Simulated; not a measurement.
# Cs4Si2As4, PBEsol: a self-consistent calculation at fixed positions

Program: an electronic-structure code (development build), plane waves with its own PAW datasets. The cell is a slab in vacuum. It was generated, and needn't be a real material.

## Input

Lengths are in Å, energies in eV and positions fractional. Keys for the starting density, mixing and convergence are left out.

```yaml
crystal:
  lattice:
    - [6.246918, 0.0, 0.0]
    - [3.14695, -8.01401, 0.0]
    - [0.0, 0.0, 22.03791234]
  atoms:
    - { symbol: Cs, position: [0.605936, 0.775269, 0.40974699] }
    - { symbol: Cs, position: [0.226171, 0.550165, 0.51877737] }
    - { symbol: Cs, position: [0.983204, 0.084972, 0.60639422] }
    - { symbol: Cs, position: [0.659704, 0.697422, 0.61430103] }
    - { symbol: Si, position: [0.667415, 0.176661, 0.46662359] }
    - { symbol: Si, position: [0.167365, 0.17692, 0.46852322] }
    - { symbol: As, position: [0.832398, 0.367438, 0.48720192] }
    - { symbol: As, position: [0.027879, 0.971661, 0.44341741] }
    - { symbol: As, position: [0.363521, 0.235078, 0.38569897] }
    - { symbol: As, position: [0.459694, 0.088014, 0.5473635] }
kpoints:
  mp_grid: { grid: [3, 3, 1], shift: [0.0, 0.0, 0.0] }
magnetization:
  spin_polarized: false
scf:
  occupations: { method: fermi_dirac }
  lower_state_search: "off"
hamiltonian:
  pseudopotentials: { kind: paw }
  xc: pbesol
efield:
  axis: 3
  dipole_correction: true
basis:
  ecutwfc: 420
```

## Result

- Free energy: -42840.1516 eV per cell, -4284.0152 eV per atom (its zero depends on the PAW datasets)
- Energy extrapolated to zero smearing: -42840.0854 eV per cell
- Valence electrons: 104
- k-points at the start of the run: 5
- Spin: not polarised

Electrons near each atom are the smooth valence density's integral over a sphere (radii in Å: Cs 1.40, Si 1.40, As 1.40). The spheres may overlap, only waves up to 11 Å⁻¹ are summed, and the values aren't ionic charges.

| Atom | Electrons |
|---|---|
| Cs 1 | 6.69 |
| Cs 2 | 6.69 |
| Cs 3 | 6.71 |
| Cs 4 | 6.68 |
| Si 5 | 3.47 |
| Si 6 | 3.76 |
| As 7 | 14.38 |
| As 8 | 14.20 |
| As 9 | 13.99 |
| As 10 | 14.11 |

Long-wave Fourier components of the smooth valence density, as its integral over the cell times exp(-iG·r), in electrons:

| h k l | d, Å | Re | Im |
|---|---|---|---|
| 0 0 1 | 22.038 | -91.5 | -5.99 |
| 0 0 2 | 11.019 | 60.6 | 10.5 |
| 0 1 0 | 8.014 | 19.0 | -22.8 |
| 0 1 1 | 7.532 | -22.9 | 19.8 |
| 0 1 -1 | 7.532 | -9.31 | 21.9 |
| 0 0 3 | 7.346 | -25.7 | -12.0 |
| 0 1 2 | 6.481 | 17.6 | -13.9 |
| 0 1 -2 | 6.481 | -0.28 | -17.9 |
| 1 1 0 | 5.826 | -7.95 | -6.55 |
| 1 0 0 | 5.815 | -3.04 | -0.60 |
| 1 1 1 | 5.633 | 9.80 | 8.08 |
| 1 1 -1 | 5.633 | 0.30 | 4.25 |
| 1 0 1 | 5.622 | -5.65 | 1.04 |
| 1 0 -1 | 5.622 | 7.42 | -1.37 |

This state isn't known to be the ground state.
